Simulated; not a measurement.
# Tl2Lu4, PBE: a self-consistent calculation at fixed positions

Program: an electronic-structure code (development build), plane waves with its own PAW datasets. The cell is a known structure type with other elements put in, then strained and with its atoms displaced. It was generated, and needn't be a real material.

## Input

Lengths are in Å, energies in eV and positions fractional. Keys for the starting density, mixing and convergence are left out.

```yaml
crystal:
  lattice:
    - [2.619665, 4.531587, -0.021367]
    - [-2.591963, 4.515593, 0.018432]
    - [-0.049648, -0.002114, 6.532352]
  atoms:
    - { symbol: Tl, position: [0.29539, 0.29869, 0.237225] }
    - { symbol: Tl, position: [0.673215, 0.684993, 0.717937] }
    - { symbol: Lu, position: [0.334752, 0.305093, 0.725174] }
    - { symbol: Lu, position: [0.672749, 0.696097, 0.246199] }
    - { symbol: Lu, position: [0.934687, 0.004832, 0.018814] }
    - { symbol: Lu, position: [0.043304, 0.952869, 0.489261] }
kpoints:
  mp_grid: { grid: [4, 4, 3], shift: [0.5, 0.0, 0.5] }
magnetization:
  spin_polarized: false
scf:
  occupations: { method: fermi_dirac }
  lower_state_search: "off"
hamiltonian:
  pseudopotentials: { kind: paw }
  xc: pbe
basis:
  ecutwfc: 420
```

## Result

- Free energy: -81818.0482 eV per cell, -13636.3414 eV per atom (its zero depends on the PAW datasets)
- Energy extrapolated to zero smearing: -81817.9467 eV per cell
- Valence electrons: 126
- k-points at the start of the run: 24
- Spin: not polarised

Electrons near each atom are the smooth valence density's integral over a sphere (radii in Å: Tl 1.40, Lu 1.40). The spheres may overlap, only waves up to 11 Å⁻¹ are summed, and the values aren't ionic charges.

| Atom | Electrons |
|---|---|
| Tl 1 | 11.55 |
| Tl 2 | 11.52 |
| Lu 3 | 22.90 |
| Lu 4 | 23.00 |
| Lu 5 | 22.89 |
| Lu 6 | 22.91 |

Long-wave Fourier components of the smooth valence density, as its integral over the cell times exp(-iG·r), in electrons:

| h k l | d, Å | Re | Im |
|---|---|---|---|
| 0 0 1 | 6.532 | -4.45 | -4.70 |
| 1 0 0 | 4.528 | 11.5 | 2.49 |
| 1 1 0 | 4.524 | -1.52 | 6.79 |
| 0 1 0 | 4.504 | 19.8 | 5.16 |
| 1 0 -1 | 3.745 | -17.4 | 19.1 |
| 0 1 1 | 3.730 | 22.6 | -9.48 |
| 1 1 -1 | 3.720 | 17.1 | 6.35 |
| 1 1 1 | 3.718 | -15.9 | 5.06 |
| 1 0 1 | 3.698 | 19.2 | 8.05 |
| 0 1 -1 | 3.686 | -18.4 | -0.81 |
| 0 0 2 | 3.266 | -14.4 | -12.3 |
| 1 0 -2 | 2.666 | 49.0 | -1.15 |
| 0 1 2 | 2.660 | 41.4 | 5.35 |
| 1 1 -2 | 2.649 | 55.3 | 2.48 |

This state isn't known to be the ground state.
